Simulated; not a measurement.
# Na8Ag4As4, PBE: a self-consistent calculation at fixed positions

Program: an electronic-structure code (development build), plane waves with its own PAW datasets. The cell is a slab in vacuum. It was generated, and needn't be a real material.

## Input

Lengths are in Å, energies in eV and positions fractional. Keys for the starting density, mixing and convergence are left out.

```yaml
crystal:
  lattice:
    - [5.567222, 0.0, 0.0]
    - [0.289557, -5.633949, 0.0]
    - [0.0, 0.0, 28.22214067]
  atoms:
    - { symbol: Na, position: [0.781758, 0.986237, 0.45431094] }
    - { symbol: Na, position: [0.764738, 0.114531, 0.66308384] }
    - { symbol: Na, position: [0.181703, 0.085722, 0.38000176] }
    - { symbol: Na, position: [0.314039, 0.19098, 0.58110765] }
    - { symbol: Na, position: [0.298765, 0.660374, 0.31855358] }
    - { symbol: Na, position: [0.341218, 0.815136, 0.50474373] }
    - { symbol: Na, position: [0.801503, 0.32797, 0.30947362] }
    - { symbol: Na, position: [0.875956, 0.393359, 0.52760101] }
    - { symbol: Ag, position: [0.022821, 0.607154, 0.41097596] }
    - { symbol: Ag, position: [0.064527, 0.653558, 0.62650312] }
    - { symbol: Ag, position: [0.532521, 0.607183, 0.42269136] }
    - { symbol: Ag, position: [0.574011, 0.654523, 0.63821493] }
    - { symbol: As, position: [0.746058, 0.802565, 0.36183897] }
    - { symbol: As, position: [0.816608, 0.956308, 0.56564427] }
    - { symbol: As, position: [0.346559, 0.308499, 0.48191735] }
    - { symbol: As, position: [0.373366, 0.429846, 0.69052638] }
kpoints:
  mp_grid: { grid: [3, 3, 1], shift: [0.0, 0.0, 0.0] }
magnetization:
  spin_polarized: false
scf:
  occupations: { method: fermi_dirac }
hamiltonian:
  pseudopotentials: { kind: paw }
  xc: pbe
basis:
  ecutwfc: 420
```

## Result

- Free energy: -61678.8094 eV per cell, -3854.9256 eV per atom (its zero depends on the PAW datasets)
- Energy extrapolated to zero smearing: -61678.6840 eV per cell
- Valence electrons: 208
- k-points at the start of the run: 5
- Spin: not polarised

Electrons near each atom are the smooth valence density's integral over a sphere (radii in Å: Na 1.40, Ag 1.40, As 1.40). The spheres may overlap, only waves up to 11 Å⁻¹ are summed, and the values aren't ionic charges.

| Atom | Electrons |
|---|---|
| Na 1 | 8.38 |
| Na 2 | 8.26 |
| Na 3 | 8.27 |
| Na 4 | 8.28 |
| Na 5 | 8.26 |
| Na 6 | 8.32 |
| Na 7 | 8.20 |
| Na 8 | 8.30 |
| Ag 9 | 18.20 |
| Ag 10 | 17.99 |
| Ag 11 | 18.22 |
| Ag 12 | 18.16 |
| As 13 | 14.27 |
| As 14 | 13.93 |
| As 15 | 13.96 |
| As 16 | 13.98 |

Long-wave Fourier components of the smooth valence density, as the integral over the cell of the density times exp(-iG·r), in electrons:

| h k l | d, Å | Re | Im |
|---|---|---|---|
| 0 0 1 | 28.222 | -154 | 4.66 |
| 0 0 2 | 14.111 | 39.8 | -0.40 |
| 0 0 3 | 9.407 | 43.7 | -12.1 |
| 0 0 4 | 7.056 | -51.3 | 23.1 |
| 0 0 5 | 5.644 | 14.5 | -23.4 |
| 0 1 0 | 5.634 | -32.2 | 32.6 |
| 1 0 0 | 5.560 | -7.23 | 6.92 |
| 0 1 1 | 5.525 | 25.6 | -28.5 |
| 0 1 -1 | 5.525 | 10.0 | -20.8 |
| 1 0 1 | 5.455 | 8.32 | -14.7 |
| 1 0 -1 | 5.455 | -2.82 | 4.91 |
| 0 1 2 | 5.232 | -0.88 | 0.24 |
| 0 1 -2 | 5.232 | 19.5 | 4.68 |
| 1 0 2 | 5.173 | 1.50 | 4.09 |

This state isn't known to be the ground state.
